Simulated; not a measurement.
# F, PBE: a self-consistent calculation at fixed positions

Program: an electronic-structure code (development build), plane waves with its own PAW datasets. The system is an isolated atom, molecule or cluster in a periodic box.

## Input

Lengths are in Å, energies in eV and positions fractional. Keys for the starting density, mixing and convergence are left out.

```yaml
crystal:
  lattice:
    - [5.348429, 0.0, 0.0]
    - [0.0, 6.513857, 0.0]
    - [0.0, 0.0, 8.309235]
  atoms:
    - { symbol: F, position: [0.407091, 0.095498, 0.239673] }
kpoints:
  mp_grid: { grid: [1, 1, 1], shift: [0.0, 0.0, 0.0] }
magnetization:
  spin_polarized: false
scf:
  occupations: { method: fermi_dirac }
  lower_state_search: "off"
hamiltonian:
  pseudopotentials: { kind: paw }
  xc: pbe
basis:
  ecutwfc: 420
```

## Result

- Free energy: -804.0227 eV per cell, -804.0227 eV per atom (its zero depends on the PAW datasets)
- Energy extrapolated to zero smearing: -803.8875 eV per cell
- Valence electrons: 7
- k-points at the start of the run: 1
- Spin: not polarised

Electrons near each atom are the smooth valence density's integral over a sphere (radii in Å: F 0.96). The spheres may overlap, only waves up to 11 Å⁻¹ are summed, and the values aren't ionic charges.

| Atom | Electrons |
|---|---|
| F 1 | 6.24 |

Long-wave Fourier components of the smooth valence density, as its integral over the cell times exp(-iG·r), in electrons:

| h k l | d, Å | Re | Im |
|---|---|---|---|
| 0 0 1 | 8.309 | 0.44 | -6.71 |
| 0 1 0 | 6.514 | 5.41 | -3.70 |
| 1 0 0 | 5.348 | -5.31 | -3.51 |
| 0 1 1 | 5.126 | -3.22 | -5.43 |
| 0 1 -1 | 5.126 | 3.89 | 4.96 |
| 1 0 1 | 4.497 | -3.70 | 4.88 |
| 1 0 -1 | 4.497 | 3.04 | -5.32 |
| 0 0 2 | 4.155 | -5.94 | -0.78 |
| 1 1 0 | 4.134 | -5.98 | 0.10 |
| 1 -1 0 | 4.134 | -2.26 | -5.54 |
| 1 1 1 | 3.701 | -0.28 | 5.76 |
| 1 1 -1 | 3.701 | -0.47 | -5.75 |
| 1 -1 1 | 3.701 | -5.47 | 1.82 |
| 1 -1 -1 | 3.701 | 5.19 | -2.52 |

This state isn't known to be the ground state.
